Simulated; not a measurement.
# Hg3Sr3O6, a composed functional: a self-consistent calculation at fixed positions

Program: an electronic-structure code (development build), plane waves with its own PAW datasets. The cell is a known structure type with other elements put in, at an estimated volume, with no exact symmetry. It was generated, and needn't be a real material.

## Input

Lengths are in Å, energies in eV and positions fractional. Keys for the starting density, mixing and convergence are left out.

```yaml
crystal:
  lattice:
    - [3.79003621, 0.00310117, -0.02309021]
    - [-1.89233214, 3.32771112, 0.0106885]
    - [-0.11439424, -0.00490137, 18.9766176]
  atoms:
    - { symbol: Hg, position: [0.396769, 0.993823, 0.681311] }
    - { symbol: Hg, position: [0.007738, 0.448794, 0.319313] }
    - { symbol: Hg, position: [0.522353, 0.611827, 0.002744] }
    - { symbol: Sr, position: [0.362434, 0.007911, 0.161491] }
    - { symbol: Sr, position: [0.070411, 0.388804, 0.843058] }
    - { symbol: Sr, position: [0.65446, 0.667357, 0.506652] }
    - { symbol: O, position: [0.679435, 0.621626, 0.095295] }
    - { symbol: O, position: [0.39718, 0.036889, 0.773752] }
    - { symbol: O, position: [0.032744, 0.399823, 0.437007] }
    - { symbol: O, position: [0.634588, 0.687295, 0.894936] }
    - { symbol: O, position: [0.978925, 0.411572, 0.231508] }
    - { symbol: O, position: [0.385131, 0.966016, 0.579821] }
kpoints:
  mp_grid: { grid: [6, 5, 1], shift: [0.5, 0.0, 0.0] }
magnetization:
  spin_polarized: false
scf:
  occupations: { method: fermi_dirac, width: 0.0112 }
  lower_state_search: "off"
hamiltonian:
  pseudopotentials: { kind: paw }
  xc:
    exchange: { pbe: { weight: 1.0, kappa: 0.496, mu: 0.2227 } }
    correlation: { pbe: { weight: 1.0, beta: 0.0872 } }
basis:
  ecutwfc: 420
```

## Result

- Free energy: -55356.3412 eV per cell, -4613.0284 eV per atom (its zero depends on the PAW datasets)
- Energy extrapolated to zero smearing: -55356.3412 eV per cell
- Valence electrons: 126
- k-points at the start of the run: 15
- Spin: not polarised

Electrons near each atom are the smooth valence density's integral over a sphere (radii in Å: Hg 1.40, Sr 1.40, O 0.95). The spheres may overlap, only waves up to 11 Å⁻¹ are summed, and the values aren't ionic charges.

| Atom | Electrons |
|---|---|
| Hg 1 | 19.29 |
| Hg 2 | 19.30 |
| Hg 3 | 18.94 |
| Sr 4 | 8.13 |
| Sr 5 | 8.27 |
| Sr 6 | 8.10 |
| O 7 | 5.73 |
| O 8 | 5.81 |
| O 9 | 5.51 |
| O 10 | 5.63 |
| O 11 | 5.96 |
| O 12 | 5.66 |

Long-wave Fourier components of the smooth valence density, as the integral over the cell of the density times exp(-iG·r), in electrons:

| h k l | d, Å | Re | Im |
|---|---|---|---|
| 0 0 1 | 18.976 | 4.33 | 0.85 |
| 0 0 2 | 9.488 | -4.50 | -1.20 |
| 0 0 3 | 6.325 | 17.2 | 0.80 |
| 0 0 4 | 4.744 | 6.74 | -2.89 |
| 0 0 5 | 3.795 | -9.50 | -3.80 |
| 0 1 0 | 3.329 | -14.9 | 8.20 |
| 1 0 0 | 3.296 | -15.3 | -7.22 |
| 1 -1 0 | 3.291 | -18.1 | 4.67 |
| 0 1 -1 | 3.279 | -6.36 | -18.0 |
| 0 1 1 | 3.279 | -17.5 | 40.2 |
| 1 0 -1 | 3.253 | -25.7 | 35.0 |
| 1 -1 -1 | 3.249 | 15.7 | 3.54 |
| 1 0 1 | 3.241 | -6.00 | -19.8 |
| 1 -1 1 | 3.237 | 35.8 | 9.47 |

This state isn't known to be the ground state.
